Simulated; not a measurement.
# Mn2As6Rb2, a composed functional: a self-consistent calculation at fixed positions

Program: an electronic-structure code (development build), plane waves with its own PAW datasets. The cell is a known structure type with other elements put in, then strained and with its atoms displaced. It was generated, and needn't be a real material.

## Input

Lengths are in Å, energies in eV and positions fractional. Keys for the starting density, mixing and convergence are left out.

```yaml
crystal:
  lattice:
    - [3.555199, 6.185738, -0.010902]
    - [-3.532622, 6.172703, 0.006126]
    - [-0.014303, -0.002316, 5.972601]
  atoms:
    - { symbol: Mn, position: [0.993237, 0.009686, 0.99559] }
    - { symbol: Mn, position: [0.990156, 0.010911, 0.498923] }
    - { symbol: As, position: [0.170855, 0.160338, 0.255876] }
    - { symbol: As, position: [0.833036, 0.326442, 0.750442] }
    - { symbol: As, position: [0.675371, 0.172463, 0.251953] }
    - { symbol: As, position: [0.832476, 0.835501, 0.744632] }
    - { symbol: As, position: [0.158745, 0.667366, 0.258436] }
    - { symbol: As, position: [0.33475, 0.834606, 0.737286] }
    - { symbol: Rb, position: [0.340287, 0.334638, 0.746995] }
    - { symbol: Rb, position: [0.672146, 0.669217, 0.255103] }
kpoints:
  mp_grid: { grid: [3, 3, 3], shift: [0.5, 0.0, 0.5] }
magnetization:
  spin_polarized: false
scf:
  occupations: { method: gaussian, width: 0.0508 }
  lower_state_search: "off"
hamiltonian:
  pseudopotentials: { kind: paw }
  xc: { exchange: { rpbe: 0.3, b88: 0.7 }, correlation: lyp }
basis:
  ecutwfc: 420
```

## Result

- Free energy: -43558.3234 eV per cell, -4355.8323 eV per atom (its zero depends on the PAW datasets)
- Energy extrapolated to zero smearing: -43558.3174 eV per cell
- Valence electrons: 138
- k-points at the start of the run: 14
- Spin: not polarised

Electrons near each atom are the smooth valence density's integral over a sphere (radii in Å: Mn 1.40, As 1.40, Rb 1.40). The spheres may overlap, only waves up to 11 Å⁻¹ are summed, and the values aren't ionic charges.

| Atom | Electrons |
|---|---|
| Mn 1 | 14.57 |
| Mn 2 | 14.67 |
| As 3 | 13.83 |
| As 4 | 13.90 |
| As 5 | 13.89 |
| As 6 | 13.83 |
| As 7 | 13.79 |
| As 8 | 13.80 |
| Rb 9 | 7.48 |
| Rb 10 | 7.48 |

Long-wave Fourier components of the smooth valence density, as its integral over the cell times exp(-iG·r), in electrons:

| h k l | d, Å | Re | Im |
|---|---|---|---|
| 1 1 0 | 6.179 | 34.6 | -0.17 |
| 1 0 0 | 6.158 | 34.1 | 2.33 |
| 0 1 0 | 6.139 | 34.3 | -2.03 |
| 0 0 1 | 5.973 | -3.21 | 0.27 |
| 1 0 -1 | 4.297 | 10.4 | 2.08 |
| 1 1 -1 | 4.296 | -10.4 | -0.48 |
| 1 1 1 | 4.293 | 9.85 | 0.63 |
| 0 1 1 | 4.289 | -10.8 | -0.50 |
| 1 0 1 | 4.278 | -10.5 | -0.12 |
| 0 1 -1 | 4.273 | 9.72 | -1.95 |
| 2 1 0 | 3.567 | 10.7 | 3.66 |
| 1 2 0 | 3.556 | 10.6 | -5.88 |
| 1 -1 0 | 3.544 | 10.5 | 1.97 |
| 2 2 0 | 3.090 | -12.8 | -0.13 |

This state isn't known to be the ground state.
